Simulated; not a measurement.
# ZrK2B2O6, PBE: a self-consistent calculation at fixed positions

Program: an electronic-structure code (development build), plane waves with its own PAW datasets. The cell matches entry 4331426 of the Crystallography Open Database, at 0.984 times its volume per atom.

## Input

Lengths are in Å, energies in eV and positions fractional. Keys for the starting density, mixing and convergence are left out.

```yaml
crystal:
  lattice:
    - [2.627647, 4.551217, 0.0]
    - [-2.627647, 4.551217, 0.0]
    - [0.0, -3.034144, 5.808707]
  atoms:
    - { symbol: Zr, position: [0.0, 0.0, 0.0] }
    - { symbol: K, position: [0.20963, 0.20963, 0.62889] }
    - { symbol: K, position: [0.79037, 0.79037, 0.37111] }
    - { symbol: B, position: [0.4033, 0.4034, 0.21] }
    - { symbol: B, position: [0.5967, 0.5966, 0.79] }
    - { symbol: O, position: [0.25359, 0.25359, 0.21267] }
    - { symbol: O, position: [0.70549, 0.25359, 0.21267] }
    - { symbol: O, position: [0.25359, 0.70549, 0.21267] }
    - { symbol: O, position: [0.29451, 0.74641, 0.78733] }
    - { symbol: O, position: [0.74641, 0.74641, 0.78733] }
    - { symbol: O, position: [0.74641, 0.29451, 0.78733] }
kpoints:
  mp_grid: { grid: [4, 4, 3], shift: [0.5, 0.5, 0.5] }
magnetization:
  spin_polarized: false
scf:
  occupations: { method: fermi_dirac, width: 0.0314 }
  lower_state_search: "off"
hamiltonian:
  pseudopotentials: { kind: paw }
  xc: pbe
basis:
  ecutwfc: 420
```

## Result

- Free energy: -10989.7520 eV per cell, -999.0684 eV per atom (its zero depends on the PAW datasets)
- Energy extrapolated to zero smearing: -10989.7520 eV per cell
- Valence electrons: 72
- k-points at the start of the run: 24
- Spin: not polarised

Electrons near each atom are the smooth valence density's integral over a sphere (radii in Å: Zr 1.40, K 1.40, B 1.15, O 0.95). The spheres may overlap, only waves up to 11 Å⁻¹ are summed, and the values aren't ionic charges.

| Atom | Electrons |
|---|---|
| Zr 1 | 10.44 |
| K 2 | 7.89 |
| K 3 | 7.89 |
| B 4 | 5.40 |
| B 5 | 5.40 |
| O 6 | 5.91 |
| O 7 | 5.91 |
| O 8 | 5.91 |
| O 9 | 5.91 |
| O 10 | 5.91 |
| O 11 | 5.91 |

Long-wave Fourier components of the smooth valence density, as its integral over the cell times exp(-iG·r), in electrons:

| h k l | d, Å | Re | Im |
|---|---|---|---|
| 0 0 1 | 5.809 | 8.23 | 0.00 |
| 0 1 0 | 4.404 | 5.00 | 0.00 |
| 1 0 0 | 4.404 | 5.00 | 0.00 |
| 1 1 -1 | 4.404 | 5.00 | 0.00 |
| 0 1 -1 | 4.034 | 7.59 | 0.00 |
| 1 0 -1 | 4.034 | 7.59 | 0.00 |
| 1 1 0 | 4.034 | 7.59 | 0.00 |
| 0 1 1 | 3.147 | -0.34 | 0.00 |
| 1 0 1 | 3.147 | -0.34 | 0.00 |
| 1 1 -2 | 3.147 | -0.34 | 0.00 |
| 0 0 2 | 2.904 | -20.8 | 0.00 |
| 1 0 -2 | 2.767 | 22.9 | 0.00 |
| 1 1 1 | 2.767 | 22.9 | 0.00 |
| 0 1 -2 | 2.767 | 22.9 | 0.00 |

This state isn't known to be the ground state.
